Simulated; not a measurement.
# F4V2, r2SCAN +U: a self-consistent calculation at fixed positions

Program: an electronic-structure code (development build), plane waves with its own PAW datasets. The cell matches entry 1536149 of the Crystallography Open Database, at 1.033 times its volume per atom.

## Input

Lengths are in Å, energies in eV and positions fractional. Keys for the starting density, mixing and convergence are left out.

```yaml
crystal:
  lattice:
    - [4.85543708, 0.0, 0.0]
    - [0.0, 4.85543708, 0.0]
    - [0.0, 0.0, 3.27031833]
  atoms:
    - { symbol: F, position: [0.305, 0.305, 0.0] }
    - { symbol: F, position: [0.195, 0.805, 0.5] }
    - { symbol: F, position: [0.695, 0.695, 0.0] }
    - { symbol: F, position: [0.805, 0.195, 0.5] }
    - { symbol: V, position: [0.0, 0.0, 0.0] }
    - { symbol: V, position: [0.5, 0.5, 0.5] }
kpoints:
  mp_grid: { grid: [4, 4, 6], shift: [0.5, 0.5, 0.5] }
magnetization:
  spin_polarized: false
scf:
  occupations: { method: fermi_dirac, width: 0.0184 }
  lower_state_search: "off"
hamiltonian:
  pseudopotentials: { kind: paw }
  xc: r2scan
  hubbard:
    projectors: all-electron-ortho-atomic
    sites: [{ species: V, l: d, u_eff: 1.96 }]
total_charge: 2
basis:
  ecutwfc: 500
```

## Result

- Free energy: -9088.3052 eV per cell, -1514.7175 eV per atom (its zero depends on the PAW datasets)
- Energy extrapolated to zero smearing: -9088.3052 eV per cell
- Valence electrons: 52
- k-points at the start of the run: 9
- Spin: not polarised

Electrons near each atom are the smooth valence density's integral over a sphere (radii in Å: F 0.96, V 1.40). The spheres may overlap, only waves up to 11 Å⁻¹ are summed, and the values aren't ionic charges.

| Atom | Electrons |
|---|---|
| F 1 | 6.67 |
| F 2 | 6.67 |
| F 3 | 6.67 |
| F 4 | 6.67 |
| V 5 | 11.48 |
| V 6 | 11.48 |

Eigenvalues of the Hubbard occupation matrices (for one spin):

- V 5 3d: 0.05 0.06 0.11 0.19 0.98
- V 6 3d: 0.05 0.06 0.11 0.19 0.98

Long-wave Fourier components of the smooth valence density, as its integral over the cell times exp(-iG·r), in electrons:

| h k l | d, Å | Re | Im |
|---|---|---|---|
| 1 1 0 | 3.433 | 20.0 | 0.00 |
| 1 -1 0 | 3.433 | 20.0 | 0.00 |
| 0 1 1 | 2.712 | 7.90 | 0.00 |
| 0 1 -1 | 2.712 | 7.90 | 0.00 |
| 1 0 1 | 2.712 | 7.90 | 0.00 |
| 1 0 -1 | 2.712 | 7.90 | 0.00 |
| 0 2 0 | 2.428 | -0.79 | 0.00 |
| 2 0 0 | 2.428 | -0.79 | 0.00 |
| 1 1 1 | 2.368 | -16.3 | 0.00 |
| 1 1 -1 | 2.368 | -16.3 | 0.00 |
| 1 -1 1 | 2.368 | 16.3 | 0.00 |
| 1 -1 -1 | 2.368 | 16.3 | 0.00 |
| 1 2 0 | 2.171 | 10.8 | 0.00 |
| 1 -2 0 | 2.171 | -10.8 | 0.00 |

This state isn't known to be the ground state.
